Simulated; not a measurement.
# B2, a composed functional: a self-consistent calculation at fixed positions

Program: an electronic-structure code (development build), plane waves with its own PAW datasets. The cell is a known structure type with other elements put in, at an estimated volume. It was generated, and needn't be a real material.

## Input

Lengths are in Å, energies in eV and positions fractional. Keys for the starting density, mixing and convergence are left out.

```yaml
crystal:
  lattice:
    - [0.0, 1.960433, 1.960433]
    - [1.960433, 0.0, 1.960433]
    - [1.960433, 1.960433, 0.0]
  atoms:
    - { symbol: B, position: [0.0, 0.0, 0.0] }
    - { symbol: B, position: [0.25, 0.25, 0.25] }
kpoints:
  mp_grid: { grid: [5, 5, 5], shift: [0, 0, 0] }
magnetization:
  spin_polarized: false
scf:
  occupations: { method: methfessel_paxton, width: 0.0203 }
hamiltonian:
  pseudopotentials: { kind: paw }
  xc: { preset: r2scan0, exx: 0.368 }
basis:
  ecutwfc: 500
```

## Result

The hybrid ran on the mesh above. Its free energy and density were then corrected to a 8×8×8 mesh, by adding the change that an r2SCAN run showed between the two meshes.

- Free energy: -310.2729 eV per cell, -155.1364 eV per atom (its zero depends on the PAW datasets)
- Valence electrons: 6
- k-points at the start of the run: 10
- Spin: not polarised

Electrons near each atom are the smooth valence density's integral over a sphere (radii in Å: B 1.15). The spheres may overlap, only waves up to 11 Å⁻¹ are summed, and the values aren't ionic charges.

| Atom | Electrons |
|---|---|
| B 1 | 3.32 |
| B 2 | 3.32 |

Long-wave Fourier components of the smooth valence density, as its integral over the cell times exp(-iG·r), in electrons:

| h k l | d, Å | Re | Im |
|---|---|---|---|
| 0 0 1 | 2.264 | 0.75 | -0.75 |
| 0 1 0 | 2.264 | 0.75 | -0.75 |
| 1 0 0 | 2.264 | 0.75 | -0.75 |
| 1 1 1 | 2.264 | 0.75 | 0.75 |
| 0 1 2 | 1.182 | -0.09 | -0.09 |
| 0 2 1 | 1.182 | -0.09 | -0.09 |
| 1 0 2 | 1.182 | -0.09 | -0.09 |
| 1 2 2 | 1.182 | -0.09 | 0.09 |
| 1 -1 1 | 1.182 | -0.09 | 0.09 |
| 1 -1 -1 | 1.182 | -0.09 | -0.09 |
| 2 0 1 | 1.182 | -0.09 | -0.09 |
| 2 1 2 | 1.182 | -0.09 | 0.09 |
| 1 1 -1 | 1.182 | -0.09 | 0.09 |
| 1 2 0 | 1.182 | -0.09 | -0.09 |

A later search on this cell and these settings reached a state 26 meV per atom lower, so the state above isn't the ground state.
